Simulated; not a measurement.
# RbF3V, a composed functional: a self-consistent calculation at fixed positions

Program: an electronic-structure code (development build), plane waves with its own PAW datasets. The cell matches entry 4344528 of the Crystallography Open Database, at 0.999 times its volume per atom.

## Input

Lengths are in Å, energies in eV and positions fractional. Keys for the starting density, mixing and convergence are left out.

```yaml
crystal:
  lattice:
    - [4.18003085, 0.0, 0.0]
    - [0.0, 4.18003085, 0.0]
    - [0.0, 0.0, 4.18003085]
  atoms:
    - { symbol: Rb, position: [0.0, 0.0, 0.0] }
    - { symbol: F, position: [0.5, 0.5, 0.0] }
    - { symbol: F, position: [0.0, 0.5, 0.5] }
    - { symbol: F, position: [0.5, 0.0, 0.5] }
    - { symbol: V, position: [0.5, 0.5, 0.5] }
kpoints:
  mp_grid: { grid: [4, 4, 4], shift: [0.5, 0.5, 0.5] }
magnetization:
  spin_polarized: false
scf:
  occupations: { method: methfessel_paxton, width: 0.0191 }
  lower_state_search: "off"
hamiltonian:
  pseudopotentials: { kind: paw }
  xc:
    exchange: { pbe: { weight: 1.0, kappa: 0.773, mu: 0.1712 } }
    correlation: pbe
basis:
  ecutwfc: 420
```

## Result

- Free energy: -8549.6988 eV per cell, -1709.9398 eV per atom (its zero depends on the PAW datasets)
- Energy extrapolated to zero smearing: -8549.6973 eV per cell
- Valence electrons: 43
- k-points at the start of the run: 4
- Spin: not polarised

Electrons near each atom are the smooth valence density's integral over a sphere (radii in Å: Rb 1.40, F 0.96, V 1.40). The spheres may overlap, only waves up to 11 Å⁻¹ are summed, and the values aren't ionic charges.

| Atom | Electrons |
|---|---|
| Rb 1 | 7.49 |
| F 2 | 6.71 |
| F 3 | 6.71 |
| F 4 | 6.71 |
| V 5 | 12.27 |

Long-wave Fourier components of the smooth valence density, as its integral over the cell times exp(-iG·r), in electrons:

| h k l | d, Å | Re | Im |
|---|---|---|---|
| 0 0 1 | 4.180 | -10.4 | 0.00 |
| 0 1 0 | 4.180 | -10.4 | 0.00 |
| 1 0 0 | 4.180 | -10.4 | 0.00 |
| 0 1 1 | 2.956 | 6.92 | 0.00 |
| 0 1 -1 | 2.956 | 6.92 | 0.00 |
| 1 0 1 | 2.956 | 6.92 | 0.00 |
| 1 0 -1 | 2.956 | 6.92 | 0.00 |
| 1 1 0 | 2.956 | 6.92 | 0.00 |
| 1 -1 0 | 2.956 | 6.92 | 0.00 |
| 1 1 1 | 2.413 | 10.1 | 0.00 |
| 1 1 -1 | 2.413 | 10.1 | 0.00 |
| 1 -1 1 | 2.413 | 10.1 | 0.00 |
| 1 -1 -1 | 2.413 | 10.1 | 0.00 |
| 0 0 2 | 2.090 | 20.7 | 0.00 |

This state isn't known to be the ground state.
